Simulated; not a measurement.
# Co8Ti4, a composed functional: a self-consistent calculation at fixed positions

Program: an electronic-structure code (development build), plane waves with its own PAW datasets. The cell is a slab in vacuum. It was generated, and needn't be a real material.

## Input

Lengths are in Å, energies in eV and positions fractional. Keys for the starting density, mixing and convergence are left out.

```yaml
crystal:
  lattice:
    - [4.668339, 0.0, 0.0]
    - [2.404542, 4.081747, 0.0]
    - [0.0, 0.0, 20.583094]
  atoms:
    - { symbol: Co, position: [0.665903, 0.692624, 0.032936] }
    - { symbol: Co, position: [0.027633, 0.987781, 0.224043] }
    - { symbol: Co, position: [0.840232, 0.851815, 0.127726] }
    - { symbol: Co, position: [0.137737, 0.166805, 0.323373] }
    - { symbol: Co, position: [0.661724, 0.195913, 0.03353] }
    - { symbol: Co, position: [0.993808, 0.484897, 0.227157] }
    - { symbol: Co, position: [0.178429, 0.696063, 0.039902] }
    - { symbol: Co, position: [0.506774, 0.988276, 0.2214] }
    - { symbol: Ti, position: [0.174521, 0.181703, 0.108178] }
    - { symbol: Ti, position: [0.488679, 0.494036, 0.299218] }
    - { symbol: Ti, position: [0.519496, 0.484727, 0.147767] }
    - { symbol: Ti, position: [0.824269, 0.833448, 0.343352] }
kpoints:
  mp_grid: { grid: [5, 5, 1], shift: [0.0, 0.0, 0.0] }
magnetization:
  spin_polarized: false
scf:
  occupations: { method: cold, width: 0.1667 }
  lower_state_search: "off"
hamiltonian:
  pseudopotentials: { kind: paw }
  xc: { exchange: rpw86, correlation: pbe }
basis:
  ecutwfc: 420
```

## Result

- Free energy: -51299.5429 eV per cell, -4274.9619 eV per atom (its zero depends on the PAW datasets)
- Energy extrapolated to zero smearing: -51299.5479 eV per cell
- Valence electrons: 184
- k-points at the start of the run: 13
- Spin: not polarised

Electrons near each atom are the smooth valence density's integral over a sphere (radii in Å: Co 1.39, Ti 1.40). The spheres may overlap, only waves up to 11 Å⁻¹ are summed, and the values aren't ionic charges.

| Atom | Electrons |
|---|---|
| Co 1 | 16.75 |
| Co 2 | 17.12 |
| Co 3 | 17.12 |
| Co 4 | 16.70 |
| Co 5 | 16.77 |
| Co 6 | 17.07 |
| Co 7 | 16.90 |
| Co 8 | 17.08 |
| Ti 9 | 10.94 |
| Ti 10 | 10.80 |
| Ti 11 | 10.97 |
| Ti 12 | 10.71 |

Long-wave Fourier components of the smooth valence density, as its integral over the cell times exp(-iG·r), in electrons:

| h k l | d, Å | Re | Im |
|---|---|---|---|
| 0 0 1 | 20.583 | 67.9 | -126 |
| 0 0 2 | 10.291 | -27.4 | -45.4 |
| 0 0 3 | 6.861 | 23.1 | -3.82 |
| 0 0 4 | 5.146 | 24.6 | -36.6 |
| 0 0 5 | 4.117 | 9.68 | -27.7 |
| 1 1 0 | 4.082 | -6.72 | 7.33 |
| 0 1 0 | 4.082 | 15.3 | 11.5 |
| 1 0 0 | 4.022 | 12.9 | 11.7 |
| 1 1 1 | 4.005 | 5.81 | 26.0 |
| 1 1 -1 | 4.005 | 8.07 | 3.23 |
| 0 1 1 | 4.004 | 0.04 | -0.04 |
| 0 1 -1 | 4.004 | -2.84 | 31.4 |
| 1 0 1 | 3.948 | -5.57 | -1.78 |
| 1 0 -1 | 3.948 | -8.25 | 31.3 |

This state isn't known to be the ground state.
